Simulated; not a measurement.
# Ga, r2SCAN: a self-consistent calculation at fixed positions

Program: an electronic-structure code (development build), plane waves with its own PAW datasets. The cell is a known structure type with other elements put in, at an estimated volume. It was generated, and needn't be a real material.

## Input

Lengths are in Å, energies in eV and positions fractional. Keys for the starting density, mixing and convergence are left out.

```yaml
crystal:
  lattice:
    - [2.655805, 0.0, 0.0]
    - [0.885651, 2.503783, 0.0]
    - [0.885651, 0.626151, 2.424224]
  atoms:
    - { symbol: Ga, position: [0.0, 0.0, 0.0] }
kpoints:
  mp_grid: { grid: [7, 7, 7], shift: [0.0, 0.0, 0.0] }
magnetization:
  spin_polarized: false
scf:
  occupations: { method: gaussian, width: 0.0308 }
  lower_state_search: "off"
hamiltonian:
  pseudopotentials: { kind: paw }
  xc: r2scan
basis:
  ecutwfc: 500
```

## Result

- Free energy: -3790.0466 eV per cell, -3790.0466 eV per atom (its zero depends on the PAW datasets)
- Energy extrapolated to zero smearing: -3790.0464 eV per cell
- Valence electrons: 13
- k-points at the start of the run: 44
- Spin: not polarised

Electrons near each atom are the smooth valence density's integral over a sphere (radii in Å: Ga 1.40). The spheres may overlap, only waves up to 11 Å⁻¹ are summed, and the values aren't ionic charges.

| Atom | Electrons |
|---|---|
| Ga 1 | 12.16 |

Long-wave Fourier components of the smooth valence density, as its integral over the cell times exp(-iG·r), in electrons:

| h k l | d, Å | Re | Im |
|---|---|---|---|
| 1 0 0 | 2.424 | 7.98 | 0.00 |
| 0 0 1 | 2.424 | 7.98 | 0.00 |
| 0 1 0 | 2.424 | 7.98 | 0.00 |
| 1 1 1 | 1.980 | 6.81 | 0.00 |
| 1 0 1 | 1.980 | 6.84 | 0.00 |
| 1 1 0 | 1.980 | 6.84 | 0.00 |
| 0 1 1 | 1.980 | 6.84 | 0.00 |
| 0 1 -1 | 1.533 | 5.52 | 0.00 |
| 1 0 -1 | 1.533 | 5.52 | 0.00 |
| 1 -1 0 | 1.533 | 5.52 | 0.00 |
| 1 1 2 | 1.296 | 4.57 | 0.00 |
| 1 2 1 | 1.296 | 4.57 | 0.00 |
| 2 1 1 | 1.296 | 4.57 | 0.00 |
| 1 1 -1 | 1.296 | 4.55 | 0.00 |

This state isn't known to be the ground state.
